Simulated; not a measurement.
# GeSnCaZn2, PBE: a self-consistent calculation at fixed positions

Program: an electronic-structure code (development build), plane waves with its own PAW datasets. The cell is a crystal's, with a point defect. It was generated, and needn't be a real material.

## Input

Lengths are in Å, energies in eV and positions fractional. Keys for the starting density, mixing and convergence are left out.

```yaml
crystal:
  lattice:
    - [-0.006557, 4.378326, 0.024107]
    - [4.602522, -0.006557, -0.046483]
    - [2.35788, 2.154821, -5.486065]
  atoms:
    - { symbol: Ge, position: [0.373042, 0.369517, 0.233947] }
    - { symbol: Sn, position: [0.602916, 0.623945, 0.773575] }
    - { symbol: Ca, position: [0.012112, 0.978995, 0.996221] }
    - { symbol: Zn, position: [0.758202, 0.23252, 0.510638] }
    - { symbol: Zn, position: [0.272304, 0.764354, 0.497283] }
kpoints:
  mp_grid: { grid: [5, 4, 4], shift: [0.5, 0.5, 0.0] }
magnetization:
  spin_polarized: false
scf:
  occupations: { method: methfessel_paxton, width: 0.2625 }
  lower_state_search: "off"
hamiltonian:
  pseudopotentials: { kind: paw }
  xc: pbe
basis:
  ecutwfc: 420
```

## Result

- Free energy: -18775.0785 eV per cell, -3755.0157 eV per atom (its zero depends on the PAW datasets)
- Energy extrapolated to zero smearing: -18775.0806 eV per cell
- Valence electrons: 62
- k-points at the start of the run: 40
- Spin: not polarised

Electrons near each atom are the smooth valence density's integral over a sphere (radii in Å: Ge 1.40, Sn 1.40, Ca 1.40, Zn 1.40). The spheres may overlap, only waves up to 11 Å⁻¹ are summed, and the values aren't ionic charges.

| Atom | Electrons |
|---|---|
| Ge 1 | 12.97 |
| Sn 2 | 12.49 |
| Ca 3 | 8.34 |
| Zn 4 | 11.23 |
| Zn 5 | 11.25 |

Long-wave Fourier components of the smooth valence density, as its integral over the cell times exp(-iG·r), in electrons:

| h k l | d, Å | Re | Im |
|---|---|---|---|
| 0 0 1 | 5.474 | -10.2 | -0.04 |
| 0 1 1 | 4.274 | -11.6 | 1.79 |
| 0 1 0 | 4.211 | -6.22 | -0.09 |
| 1 0 0 | 4.081 | -9.97 | -2.36 |
| 1 0 1 | 4.050 | -9.12 | -0.49 |
| 1 -1 0 | 3.176 | 6.83 | 1.54 |
| 1 1 1 | 3.168 | 6.96 | 3.83 |
| 0 1 2 | 2.889 | 14.3 | 2.10 |
| 0 1 -1 | 2.830 | 13.7 | -0.29 |
| 1 0 -1 | 2.819 | 16.4 | -1.00 |
| 1 0 2 | 2.788 | 15.4 | 1.38 |
| 1 -1 -1 | 2.775 | 24.3 | -0.63 |
| 1 1 2 | 2.749 | 24.3 | -3.10 |
| 0 0 2 | 2.737 | 4.75 | -0.23 |

This state isn't known to be the ground state.
